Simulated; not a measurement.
# VPbO3, HSE06: a self-consistent calculation at fixed positions

Program: an electronic-structure code (development build), plane waves with its own PAW datasets. The cell matches entry 4000425 of the Crystallography Open Database, at 1.011 times its volume per atom.

## Input

Lengths are in Å, energies in eV and positions fractional. Keys for the starting density, mixing and convergence are left out.

```yaml
crystal:
  lattice:
    - [3.813885, 0.0, 0.0]
    - [0.0, 3.813885, 0.0]
    - [0.0, 0.0, 4.687303]
  atoms:
    - { symbol: V, position: [0.0, 0.0, 0.0], spin: 2.0 }
    - { symbol: Pb, position: [0.5, 0.5, 0.5708], spin: 0.0 }
    - { symbol: O, position: [0.5, 0.0, 0.8806], spin: 0.0 }
    - { symbol: O, position: [0.0, 0.5, 0.8806], spin: 0.0 }
    - { symbol: O, position: [0.0, 0.0, 0.358], spin: 0.0 }
kpoints:
  mp_grid: { grid: [3, 3, 2], shift: [0, 0, 0] }
magnetization:
  spin_polarized: true
scf:
  occupations: { method: methfessel_paxton, width: 0.031 }
hamiltonian:
  pseudopotentials: { kind: paw }
  xc: hse06
basis:
  ecutwfc: 420
```

## Result

The hybrid ran on the mesh above. Its free energy and density were then corrected to a 5×5×4 mesh, by adding the change that a PBE run showed between the two meshes.

- Free energy: -16525.0879 eV per cell, -3305.0176 eV per atom (its zero depends on the PAW datasets)
- Valence electrons: 45
- k-points at the start of the run: 6
- Spin: collinear
- Total spin moment of the cell: about 1.0 μB

Electrons near each atom are the smooth valence density's integral over a sphere (radii in Å: V 1.40, Pb 1.40, O 0.95). The spheres may overlap, only waves up to 11 Å⁻¹ are summed, and the values aren't ionic charges. The spin moments are the program's own, from other spheres that don't overlap.

| Atom | Electrons | Spin moment, μB |
|---|---|---|
| V 1 | 13.29 | 0.74 |
| Pb 2 | 11.89 | 0.00 |
| O 3 | 5.75 | 0.01 |
| O 4 | 5.75 | 0.01 |
| O 5 | 5.71 | -0.09 |

Long-wave Fourier components of the smooth valence density, as its integral over the cell times exp(-iG·r), in electrons:

| h k l | d, Å | Re | Im |
|---|---|---|---|
| 0 0 1 | 4.687 | 5.54 | 7.56 |
| 0 1 0 | 3.814 | 5.24 | 0.00 |
| 1 0 0 | 3.814 | 5.24 | 0.00 |
| 0 1 1 | 2.958 | 12.0 | -6.64 |
| 0 1 -1 | 2.958 | 12.0 | 6.64 |
| 1 0 1 | 2.958 | 12.0 | -6.64 |
| 1 0 -1 | 2.958 | 12.0 | 6.64 |
| 1 1 0 | 2.697 | 9.91 | 0.00 |
| 1 -1 0 | 2.697 | 9.91 | 0.00 |
| 0 0 2 | 2.344 | 10.0 | 6.72 |
| 1 1 1 | 2.337 | -6.04 | -5.59 |
| 1 1 -1 | 2.337 | -6.04 | 5.59 |
| 1 -1 1 | 2.337 | -6.04 | -5.59 |
| 1 -1 -1 | 2.337 | -6.04 | 5.59 |

This state isn't known to be the ground state. A hybrid can settle in a wrong state on a partly filled d or f shell, so these values are doubtful.
